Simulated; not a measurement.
# TiGa3, r2SCAN: a self-consistent calculation at fixed positions

Program: an electronic-structure code (development build), plane waves with its own PAW datasets. The cell is strained, with displaced atoms. It was generated, and needn't be a real material.

## Input

Lengths are in Å, energies in eV and positions fractional. Keys for the starting density, mixing and convergence are left out.

```yaml
crystal:
  lattice:
    - [-0.001066, 4.103239, 0.052031]
    - [4.034467, -0.001066, -0.00503]
    - [2.021888, 1.997421, -4.113292]
  atoms:
    - { symbol: Ti, position: [0.976799, 0.999779, 0.994937] }
    - { symbol: Ga, position: [0.765173, 0.293143, 0.46948] }
    - { symbol: Ga, position: [0.215422, 0.74869, 0.559986] }
    - { symbol: Ga, position: [0.469163, 0.468603, 0.016917] }
kpoints:
  mp_grid: { grid: [5, 5, 4], shift: [0.0, 0.5, 0.5] }
magnetization:
  spin_polarized: false
scf:
  occupations: { method: fermi_dirac, width: 0.0165 }
  lower_state_search: "off"
hamiltonian:
  pseudopotentials: { kind: paw }
  xc: r2scan
basis:
  ecutwfc: 500
```

## Result

- Free energy: -13876.0098 eV per cell, -3469.0025 eV per atom (its zero depends on the PAW datasets)
- Energy extrapolated to zero smearing: -13876.0085 eV per cell
- Valence electrons: 51
- k-points at the start of the run: 50
- Spin: not polarised

Electrons near each atom are the smooth valence density's integral over a sphere (radii in Å: Ti 1.40, Ga 1.40). The spheres may overlap, only waves up to 11 Å⁻¹ are summed, and the values aren't ionic charges.

| Atom | Electrons |
|---|---|
| Ti 1 | 10.75 |
| Ga 2 | 12.02 |
| Ga 3 | 12.04 |
| Ga 4 | 12.01 |

Long-wave Fourier components of the smooth valence density, as its integral over the cell times exp(-iG·r), in electrons:

| h k l | d, Å | Re | Im |
|---|---|---|---|
| 0 0 1 | 4.136 | -0.72 | 1.05 |
| 1 0 0 | 3.713 | 1.63 | -0.51 |
| 1 0 1 | 3.638 | 0.81 | 0.54 |
| 0 1 1 | 3.630 | -4.43 | 0.04 |
| 0 1 0 | 3.623 | -4.22 | -1.56 |
| 1 -1 0 | 2.877 | -1.63 | -2.43 |
| 1 1 1 | 2.876 | -2.12 | 6.66 |
| 1 -1 -1 | 2.384 | 28.1 | 5.69 |
| 1 1 0 | 2.379 | 28.0 | 2.78 |
| 1 1 2 | 2.343 | 27.7 | -1.22 |
| 1 -1 1 | 2.340 | 28.2 | 1.64 |
| 1 0 -1 | 2.316 | -8.34 | -2.68 |
| 0 1 2 | 2.279 | 3.92 | -1.53 |
| 0 1 -1 | 2.274 | 4.50 | -2.72 |

This state isn't known to be the ground state.
